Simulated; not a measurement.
# Au2In4Yb2, r2SCAN: a self-consistent calculation at fixed positions

Program: an electronic-structure code (development build), plane waves with its own PAW datasets. The cell is strained, with displaced atoms. It was generated, and needn't be a real material.

## Input

Lengths are in Å, energies in eV and positions fractional. Keys for the starting density, mixing and convergence are left out.

```yaml
crystal:
  lattice:
    - [4.665547, 0.010973, 0.029408]
    - [2.319819, -5.352834, 0.045013]
    - [-0.048715, 0.042529, -7.615583]
  atoms:
    - { symbol: Au, position: [0.788449, 0.48577, 0.75663] }
    - { symbol: Au, position: [0.215902, 0.599271, 0.265934] }
    - { symbol: In, position: [0.373796, 0.271068, 0.915081] }
    - { symbol: In, position: [0.66677, 0.710847, 0.452818] }
    - { symbol: In, position: [0.663373, 0.697351, 0.067333] }
    - { symbol: In, position: [0.370889, 0.235658, 0.567065] }
    - { symbol: Yb, position: [0.101832, 0.830839, 0.749217] }
    - { symbol: Yb, position: [0.976446, 0.175007, 0.222557] }
kpoints:
  mp_grid: { grid: [4, 4, 3], shift: [0.0, 0.5, 0.0] }
magnetization:
  spin_polarized: true
scf:
  occupations: { method: fermi_dirac }
hamiltonian:
  pseudopotentials: { kind: paw }
  xc: r2scan
basis:
  ecutwfc: 500
```

## Result

- Free energy: -76389.9215 eV per cell, -9548.7402 eV per atom (its zero depends on the PAW datasets)
- Energy extrapolated to zero smearing: -76389.8054 eV per cell
- Valence electrons: 138
- k-points at the start of the run: 24
- Spin: collinear, with every site's spin moment under 0.01 μB

Electrons near each atom are the smooth valence density's integral over a sphere (radii in Å: Au 1.40, In 1.40, Yb 1.40). The spheres may overlap, only waves up to 11 Å⁻¹ are summed, and the values aren't ionic charges.

| Atom | Electrons |
|---|---|
| Au 1 | 18.06 |
| Au 2 | 17.93 |
| In 3 | 11.57 |
| In 4 | 11.60 |
| In 5 | 11.58 |
| In 6 | 11.54 |
| Yb 7 | 22.01 |
| Yb 8 | 21.99 |

Long-wave Fourier components of the smooth valence density, as its integral over the cell times exp(-iG·r), in electrons:

| h k l | d, Å | Re | Im |
|---|---|---|---|
| 0 0 1 | 7.615 | 1.55 | 2.93 |
| 0 1 0 | 5.358 | -16.3 | 6.91 |
| 0 1 -1 | 4.405 | 8.20 | -3.80 |
| 0 1 1 | 4.359 | -9.15 | -4.45 |
| 1 0 0 | 4.285 | 18.0 | -6.11 |
| 1 1 0 | 4.270 | 5.79 | -9.37 |
| 0 0 2 | 3.807 | -39.7 | -3.08 |
| 1 1 -1 | 3.750 | 10.2 | -0.97 |
| 1 0 -1 | 3.746 | 5.14 | 7.76 |
| 1 0 1 | 3.723 | 1.15 | -2.89 |
| 1 1 1 | 3.699 | -2.80 | -6.47 |
| 0 1 -2 | 3.120 | 7.08 | 1.96 |
| 0 1 2 | 3.087 | -0.92 | -10.4 |
| 1 1 -2 | 2.865 | -30.9 | 6.15 |

This state isn't known to be the ground state.
